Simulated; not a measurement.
# Ni4Sm2, PBE: a self-consistent calculation at fixed positions

Program: an electronic-structure code (development build), plane waves with its own PAW datasets. The cell matches entry 1522577 of the Crystallography Open Database, at 0.985 times its volume per atom.

## Input

Lengths are in Å, energies in eV and positions fractional. Keys for the starting density, mixing and convergence are left out.

```yaml
crystal:
  lattice:
    - [0.0, 3.59238877, 3.59238877]
    - [3.59238877, 0.0, 3.59238877]
    - [3.59238877, 3.59238877, 0.0]
  atoms:
    - { symbol: Ni, position: [0.625, 0.625, 0.625], spin: 2.0 }
    - { symbol: Ni, position: [0.125, 0.625, 0.625], spin: 2.0 }
    - { symbol: Ni, position: [0.625, 0.625, 0.125], spin: 2.0 }
    - { symbol: Ni, position: [0.625, 0.125, 0.625], spin: 2.0 }
    - { symbol: Sm, position: [0.0, 0.0, 0.0], spin: 5.0 }
    - { symbol: Sm, position: [0.25, 0.25, 0.25], spin: 5.0 }
kpoints:
  mp_grid: { grid: [4, 4, 4], shift: [0.0, 0.0, 0.0] }
magnetization:
  spin_polarized: true
scf:
  occupations: { method: fermi_dirac }
hamiltonian:
  pseudopotentials: { kind: paw }
  xc: pbe
basis:
  ecutwfc: 420
```

## Result

- Free energy: -39849.7620 eV per cell, -6641.6270 eV per atom (its zero depends on the PAW datasets)
- Energy extrapolated to zero smearing: -39849.4445 eV per cell
- Valence electrons: 104
- k-points at the start of the run: 36 (the crystal's symmetry wasn't imposed)
- Spin: collinear
- Total spin moment of the cell: about 11.1 μB

Electrons near each atom are the smooth valence density's integral over a sphere (radii in Å: Ni 1.38, Sm 1.40). The spheres may overlap, only waves up to 11 Å⁻¹ are summed, and the values aren't ionic charges. The spin moments are the program's own, from other spheres that don't overlap.

| Atom | Electrons | Spin moment, μB |
|---|---|---|
| Ni 1 | 17.76 | -0.17 |
| Ni 2 | 17.76 | -0.17 |
| Ni 3 | 17.76 | -0.17 |
| Ni 4 | 17.76 | -0.17 |
| Sm 5 | 13.95 | 5.55 |
| Sm 6 | 13.95 | 5.55 |

Long-wave Fourier components of the smooth valence density, as its integral over the cell times exp(-iG·r), in electrons:

| h k l | d, Å | Re | Im |
|---|---|---|---|
| 0 0 1 | 4.148 | -10.6 | 10.6 |
| 0 1 0 | 4.148 | -10.6 | 10.6 |
| 1 0 0 | 4.148 | -10.6 | 10.6 |
| 1 1 1 | 4.148 | -10.6 | -10.6 |
| 0 1 -1 | 2.540 | 14.5 | 0.00 |
| 1 0 -1 | 2.540 | 14.5 | 0.00 |
| 1 1 2 | 2.540 | 14.5 | 0.00 |
| 1 2 1 | 2.540 | 14.5 | 0.00 |
| 1 -1 0 | 2.540 | 14.5 | 0.00 |
| 2 1 1 | 2.540 | 14.5 | 0.00 |
| 0 1 2 | 2.166 | 21.6 | 21.6 |
| 0 2 1 | 2.166 | 21.6 | 21.6 |
| 1 0 2 | 2.166 | 21.6 | 21.6 |
| 1 1 -1 | 2.166 | 21.6 | -21.6 |

This state isn't known to be the ground state. An open f shell has many self-consistent states, and a run often ends in a higher one.
